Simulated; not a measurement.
# MoAgRb2Cl6, PBEsol +U: a self-consistent calculation at fixed positions

Program: an electronic-structure code (development build), plane waves with its own PAW datasets. The cell is a known structure type with other elements put in, at an estimated volume. It was generated, and needn't be a real material.

## Input

Lengths are in Å, energies in eV and positions fractional. Keys for the starting density, mixing and convergence are left out.

```yaml
crystal:
  lattice:
    - [0.0, 5.22635258, 5.22635258]
    - [5.22635258, 0.0, 5.22635258]
    - [5.22635258, 5.22635258, 0.0]
  atoms:
    - { symbol: Mo, position: [0.0, 0.0, 0.0], spin: 3.0 }
    - { symbol: Ag, position: [0.5, 0.5, 0.5] }
    - { symbol: Rb, position: [0.25, 0.25, 0.25] }
    - { symbol: Rb, position: [0.75, 0.75, 0.75] }
    - { symbol: Cl, position: [0.76308979, 0.23691021, 0.23691021] }
    - { symbol: Cl, position: [0.23691021, 0.76308979, 0.76308979] }
    - { symbol: Cl, position: [0.23691021, 0.76308979, 0.23691021] }
    - { symbol: Cl, position: [0.76308979, 0.23691021, 0.76308979] }
    - { symbol: Cl, position: [0.23691021, 0.23691021, 0.76308979] }
    - { symbol: Cl, position: [0.76308979, 0.76308979, 0.23691021] }
kpoints:
  mp_grid: { grid: [3, 3, 3], shift: [0.0, 0.0, 0.0] }
magnetization:
  spin_polarized: true
scf:
  occupations: { method: fermi_dirac, width: 0.0104 }
hamiltonian:
  pseudopotentials: { kind: paw }
  xc: pbesol
  hubbard:
    projectors: all-electron-ortho-atomic
    sites: [{ species: Mo, l: d, u_eff: 2.72 }]
basis:
  ecutwfc: 420
```

## Result

- Free energy: -25228.7764 eV per cell, -2522.8776 eV per atom (its zero depends on the PAW datasets)
- Energy extrapolated to zero smearing: -25228.7764 eV per cell
- Valence electrons: 93
- k-points at the start of the run: 4
- Spin: collinear
- Total spin moment of the cell: about 3.0 μB

Electrons near each atom are the smooth valence density's integral over a sphere (radii in Å: Mo 1.40, Ag 1.40, Rb 1.40, Cl 1.28). The spheres may overlap, only waves up to 11 Å⁻¹ are summed, and the values aren't ionic charges. The spin moments are the program's own, from other spheres that don't overlap.

| Atom | Electrons | Spin moment, μB |
|---|---|---|
| Mo 1 | 12.39 | 2.11 |
| Ag 2 | 17.83 | -0.01 |
| Rb 3 | 7.42 | 0.00 |
| Rb 4 | 7.42 | 0.00 |
| Cl 5 | 6.22 | 0.01 |
| Cl 6 | 6.22 | 0.01 |
| Cl 7 | 6.22 | 0.01 |
| Cl 8 | 6.22 | 0.01 |
| Cl 9 | 6.22 | 0.01 |
| Cl 10 | 6.22 | 0.01 |

Eigenvalues of the Hubbard occupation matrices (spin up; spin down):

- Mo 1 4d: 0.38 0.38 0.99 0.99 0.99; 0.11 0.11 0.11 0.29 0.29

Long-wave Fourier components of the smooth valence density, as its integral over the cell times exp(-iG·r), in electrons:

| h k l | d, Å | Re | Im |
|---|---|---|---|
| 0 0 1 | 6.035 | -2.28 | 0.00 |
| 0 1 0 | 6.035 | -2.28 | 0.00 |
| 1 0 0 | 6.035 | -2.28 | 0.00 |
| 1 1 1 | 6.035 | -2.28 | 0.00 |
| 0 1 1 | 5.226 | 25.6 | 0.00 |
| 1 0 1 | 5.226 | 25.6 | 0.00 |
| 1 1 0 | 5.226 | 25.6 | 0.00 |
| 0 1 -1 | 3.696 | 25.0 | 0.00 |
| 1 0 -1 | 3.696 | 25.0 | 0.00 |
| 1 1 2 | 3.696 | 25.0 | 0.00 |
| 1 2 1 | 3.696 | 25.0 | 0.00 |
| 1 -1 0 | 3.696 | 25.0 | 0.00 |
| 2 1 1 | 3.696 | 25.0 | 0.00 |
| 0 1 2 | 3.152 | -5.71 | 0.00 |

This state isn't known to be the ground state.
